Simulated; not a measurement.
# NBa2H, PBE: a self-consistent calculation at fixed positions

Program: an electronic-structure code (development build), plane waves with its own PAW datasets. The cell is strained, with displaced atoms. It was generated, and needn't be a real material.

## Input

Lengths are in Å, energies in eV and positions fractional. Keys for the starting density, mixing and convergence are left out.

```yaml
crystal:
  lattice:
    - [3.981835, 0.011494, -0.005275]
    - [-1.980963, 3.45507, -0.000182]
    - [-0.015587, -2.312732, 6.753664]
  atoms:
    - { symbol: "N", position: [0.514921, 0.020486, 0.483768] }
    - { symbol: Ba, position: [0.277374, 0.446273, 0.777581] }
    - { symbol: Ba, position: [0.744917, 0.426161, 0.279755] }
    - { symbol: H, position: [0.043834, 0.072769, 0.973586] }
kpoints:
  mp_grid: { grid: [5, 6, 3], shift: [0.0, 0.0, 0.5] }
magnetization:
  spin_polarized: false
scf:
  occupations: { method: fermi_dirac }
  lower_state_search: "off"
hamiltonian:
  pseudopotentials: { kind: paw }
  xc: pbe
basis:
  ecutwfc: 420
```

## Result

- Free energy: -12300.1321 eV per cell, -3075.0330 eV per atom (its zero depends on the PAW datasets)
- Energy extrapolated to zero smearing: -12300.1307 eV per cell
- Valence electrons: 26
- k-points at the start of the run: 46
- Spin: not polarised

Electrons near each atom are the smooth valence density's integral over a sphere (radii in Å: N 1.02, Ba 1.40, H 0.66). The spheres may overlap, only waves up to 11 Å⁻¹ are summed, and the values aren't ionic charges.

| Atom | Electrons |
|---|---|
| N 1 | 4.62 |
| Ba 2 | 7.42 |
| Ba 3 | 7.51 |
| H 4 | 0.67 |

Long-wave Fourier components of the smooth valence density, as its integral over the cell times exp(-iG·r), in electrons:

| h k l | d, Å | Re | Im |
|---|---|---|---|
| 0 0 1 | 6.752 | -4.07 | -0.36 |
| 0 1 -1 | 3.412 | -2.61 | 0.71 |
| 1 0 0 | 3.409 | -3.90 | 0.22 |
| 1 -1 0 | 3.395 | -2.76 | -0.17 |
| 0 0 2 | 3.376 | -3.20 | 3.97 |
| 1 0 -1 | 3.277 | -3.40 | -1.94 |
| 0 1 0 | 3.273 | -2.81 | -3.97 |
| 1 -1 1 | 3.258 | -1.78 | 5.61 |
| 0 1 -2 | 2.859 | 8.38 | 2.58 |
| 1 0 1 | 2.853 | 10.3 | -1.60 |
| 1 -1 -1 | 2.849 | 10.2 | -2.00 |
| 1 0 -2 | 2.635 | -1.76 | 0.62 |
| 0 1 1 | 2.629 | -2.69 | -0.19 |
| 1 -1 2 | 2.622 | -2.43 | -0.19 |

This state isn't known to be the ground state.
